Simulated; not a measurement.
# Nd4Ti4Al2C2, r2SCAN: a self-consistent calculation at fixed positions

Program: an electronic-structure code (development build), plane waves with its own PAW datasets. The cell is a known structure type with other elements put in, at an estimated volume. It was generated, and needn't be a real material.

## Input

Lengths are in Å, energies in eV and positions fractional. Keys for the starting density, mixing and convergence are left out.

```yaml
crystal:
  lattice:
    - [2.11882584, 3.14627723, 4.52504795]
    - [6.35647753, 3.14627723, -4.52504795]
    - [0.0, 6.29255445, 0.0]
  atoms:
    - { symbol: Nd, position: [0.035345, 0.654885, 0.154885], spin: 3.0 }
    - { symbol: Nd, position: [0.535345, 0.154885, 0.654885], spin: 3.0 }
    - { symbol: Nd, position: [0.464655, 0.845115, 0.345115], spin: 3.0 }
    - { symbol: Nd, position: [0.964655, 0.345115, 0.845115], spin: 3.0 }
    - { symbol: Ti, position: [0.0, 0.0, 0.292], spin: 1.0 }
    - { symbol: Ti, position: [0.5, 0.5, 0.792], spin: 1.0 }
    - { symbol: Ti, position: [0.0, 0.0, 0.708], spin: 1.0 }
    - { symbol: Ti, position: [0.5, 0.5, 0.208], spin: 1.0 }
    - { symbol: Al, position: [0.25, 0.25, 0.25] }
    - { symbol: Al, position: [0.75, 0.75, 0.75] }
    - { symbol: C, position: [0.0, 0.0, 0.0] }
    - { symbol: C, position: [0.5, 0.5, 0.5] }
kpoints:
  mp_grid: { grid: [4, 3, 4], shift: [0.5, 0.5, 0.5] }
magnetization:
  spin_polarized: true
scf:
  occupations: { method: gaussian, width: 0.1638 }
hamiltonian:
  pseudopotentials: { kind: paw }
  xc: r2scan
basis:
  ecutwfc: 500
```

## Result

- Free energy: -40981.0050 eV per cell, -3415.0837 eV per atom (its zero depends on the PAW datasets)
- Energy extrapolated to zero smearing: -40980.9184 eV per cell
- Valence electrons: 118
- k-points at the start of the run: 24 (the crystal's symmetry wasn't imposed)
- Spin: collinear
- Total spin moment of the cell: about 20.3 μB

Electrons near each atom are the smooth valence density's integral over a sphere (radii in Å: Nd 1.40, Ti 1.40, Al 1.40, C 1.06). The spheres may overlap, only waves up to 11 Å⁻¹ are summed, and the values aren't ionic charges. The spin moments are the program's own, from other spheres that don't overlap.

| Atom | Electrons | Spin moment, μB |
|---|---|---|
| Nd 1 | 11.58 | 3.36 |
| Nd 2 | 11.58 | 3.36 |
| Nd 3 | 11.58 | 3.36 |
| Nd 4 | 11.58 | 3.36 |
| Ti 5 | 11.51 | 0.46 |
| Ti 6 | 11.51 | 0.46 |
| Ti 7 | 11.51 | 0.46 |
| Ti 8 | 11.51 | 0.46 |
| Al 9 | 2.49 | -0.06 |
| Al 10 | 2.49 | -0.06 |
| C 11 | 4.08 | -0.08 |
| C 12 | 4.08 | -0.08 |

Long-wave Fourier components of the smooth valence density, as its integral over the cell times exp(-iG·r), in electrons:

| h k l | d, Å | Re | Im |
|---|---|---|---|
| 1 0 1 | 5.166 | 8.12 | 0.00 |
| 0 1 1 | 5.166 | 8.13 | 0.00 |
| 1 -1 0 | 4.525 | 19.4 | 0.00 |
| 0 2 0 | 3.838 | 25.8 | 0.00 |
| 1 1 0 | 3.838 | 25.8 | 0.00 |
| 1 2 1 | 3.515 | -32.3 | 0.00 |
| 0 1 -1 | 3.515 | -32.3 | 0.00 |
| 1 1 2 | 3.146 | 8.54 | 0.00 |
| 0 3 1 | 2.776 | 15.4 | 0.00 |
| 2 1 1 | 2.776 | 15.4 | 0.00 |
| 1 -2 1 | 2.776 | 15.4 | 0.00 |
| 1 0 -1 | 2.776 | 15.4 | 0.00 |
| 2 -1 1 | 2.720 | -23.9 | 0.00 |
| 1 -2 -1 | 2.720 | -23.9 | 0.00 |

This state isn't known to be the ground state. An open f shell has many self-consistent states, and a run often ends in a higher one.
